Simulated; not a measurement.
# SeRb2Cl6, LDA with spin-orbit coupling: a self-consistent calculation at fixed positions

Program: an electronic-structure code (development build), plane waves with its own PAW datasets. The cell is strained, with displaced atoms. It was generated, and needn't be a real material.

## Input

Lengths are in Å, energies in eV and positions fractional. Keys for the starting density, mixing and convergence are left out.

```yaml
crystal:
  lattice:
    - [0.033644, 5.167805, 5.086322]
    - [5.072428, 0.047723, 5.072242]
    - [5.0323, 5.113599, 0.08785]
  atoms:
    - { symbol: Se, position: [0.001932, 0.990504, 0.006939] }
    - { symbol: Rb, position: [0.244102, 0.253755, 0.257429] }
    - { symbol: Rb, position: [0.753259, 0.758506, 0.745114] }
    - { symbol: Cl, position: [0.766912, 0.239135, 0.23762] }
    - { symbol: Cl, position: [0.239982, 0.759587, 0.241121] }
    - { symbol: Cl, position: [0.240998, 0.770805, 0.753071] }
    - { symbol: Cl, position: [0.761623, 0.232741, 0.766643] }
    - { symbol: Cl, position: [0.240216, 0.237134, 0.761137] }
    - { symbol: Cl, position: [0.759773, 0.75606, 0.241552] }
kpoints:
  mp_grid: { grid: [3, 3, 3], shift: [0.0, 0.5, 0.5] }
magnetization:
  noncollinear: true
  spin_orbit: true
scf:
  occupations: { method: fermi_dirac }
hamiltonian:
  pseudopotentials: { kind: paw_fr }
  xc: lda
basis:
  ecutwfc: 420
```

## Result

- Free energy: -18000.5933 eV per cell, -2000.0659 eV per atom (its zero depends on the PAW datasets)
- Energy extrapolated to zero smearing: -18000.5933 eV per cell
- Valence electrons: 76
- k-points at the start of the run: 14
- Spin: spinor wavefunctions, with every site's spin moment under 0.01 μB

Electrons near each atom are the smooth valence density's integral over a sphere (radii in Å: Se 1.40, Rb 1.40, Cl 1.28). The spheres may overlap, only waves up to 11 Å⁻¹ are summed, and the values aren't ionic charges.

| Atom | Electrons |
|---|---|
| Se 1 | 14.84 |
| Rb 2 | 7.42 |
| Rb 3 | 7.42 |
| Cl 4 | 6.14 |
| Cl 5 | 6.13 |
| Cl 6 | 6.14 |
| Cl 7 | 6.13 |
| Cl 8 | 6.13 |
| Cl 9 | 6.14 |

Long-wave Fourier components of the smooth valence density, as the integral over the cell of the density times exp(-iG·r), in electrons:

| h k l | d, Å | Re | Im |
|---|---|---|---|
| 1 1 1 | 5.910 | 16.2 | 0.03 |
| 1 0 0 | 5.857 | 16.8 | -0.18 |
| 0 1 0 | 5.837 | 17.0 | 0.77 |
| 0 0 1 | 5.775 | 15.6 | -0.58 |
| 1 0 1 | 5.116 | 11.5 | -0.48 |
| 0 1 1 | 5.035 | 11.5 | 0.98 |
| 1 1 0 | 5.034 | 11.4 | 0.39 |
| 2 1 1 | 3.625 | 13.3 | -0.87 |
| 1 -1 0 | 3.591 | 13.3 | -0.35 |
| 1 2 1 | 3.586 | 13.2 | 0.33 |
| 1 1 2 | 3.586 | 13.2 | -0.66 |
| 0 1 -1 | 3.553 | 13.1 | -0.28 |
| 1 0 -1 | 3.534 | 13.1 | 1.08 |
| 2 1 2 | 3.096 | 9.91 | -0.51 |

This state isn't known to be the ground state.
